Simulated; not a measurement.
# Rh3Hf, LDA: a self-consistent calculation at fixed positions

Program: an electronic-structure code (development build), plane waves with its own PAW datasets. The cell is a known structure type with other elements put in, at an estimated volume. It was generated, and needn't be a real material.

## Input

Lengths are in Å, energies in eV and positions fractional. Keys for the starting density, mixing and convergence are left out.

```yaml
crystal:
  lattice:
    - [3.860113, 0.0, 0.0]
    - [0.0, 3.860113, 0.0]
    - [0.0, 0.0, 3.860113]
  atoms:
    - { symbol: Rh, position: [0.0, 0.5, 0.5] }
    - { symbol: Rh, position: [0.5, 0.0, 0.5] }
    - { symbol: Rh, position: [0.5, 0.5, 0.0] }
    - { symbol: Hf, position: [0.0, 0.0, 0.0] }
kpoints:
  mp_grid: { grid: [5, 5, 5], shift: [0.0, 0.0, 0.0] }
magnetization:
  spin_polarized: false
scf:
  occupations: { method: gaussian, width: 0.0633 }
  lower_state_search: "off"
hamiltonian:
  pseudopotentials: { kind: paw }
  xc: lda
basis:
  ecutwfc: 420
```

## Result

- Free energy: -34315.8159 eV per cell, -8578.9540 eV per atom (its zero depends on the PAW datasets)
- Energy extrapolated to zero smearing: -34315.8106 eV per cell
- Valence electrons: 77
- k-points at the start of the run: 10
- Spin: not polarised

Electrons near each atom are the smooth valence density's integral over a sphere (radii in Å: Rh 1.40, Hf 1.40). The spheres may overlap, only waves up to 11 Å⁻¹ are summed, and the values aren't ionic charges.

| Atom | Electrons |
|---|---|
| Rh 1 | 16.55 |
| Rh 2 | 16.55 |
| Rh 3 | 16.55 |
| Hf 4 | 24.39 |

Long-wave Fourier components of the smooth valence density, as its integral over the cell times exp(-iG·r), in electrons:

| h k l | d, Å | Re | Im |
|---|---|---|---|
| 0 0 1 | 3.860 | 7.31 | 0.00 |
| 0 1 0 | 3.860 | 7.31 | 0.00 |
| 1 0 0 | 3.860 | 7.31 | 0.00 |
| 0 1 1 | 2.729 | 6.48 | 0.00 |
| 0 1 -1 | 2.729 | 6.48 | 0.00 |
| 1 0 1 | 2.729 | 6.48 | 0.00 |
| 1 0 -1 | 2.729 | 6.48 | 0.00 |
| 1 1 0 | 2.729 | 6.48 | 0.00 |
| 1 -1 0 | 2.729 | 6.48 | 0.00 |
| 1 1 1 | 2.229 | 36.8 | 0.00 |
| 1 1 -1 | 2.229 | 36.8 | 0.00 |
| 1 -1 1 | 2.229 | 36.8 | 0.00 |
| 1 -1 -1 | 2.229 | 36.8 | 0.00 |
| 0 0 2 | 1.930 | 30.4 | 0.00 |

This state isn't known to be the ground state.
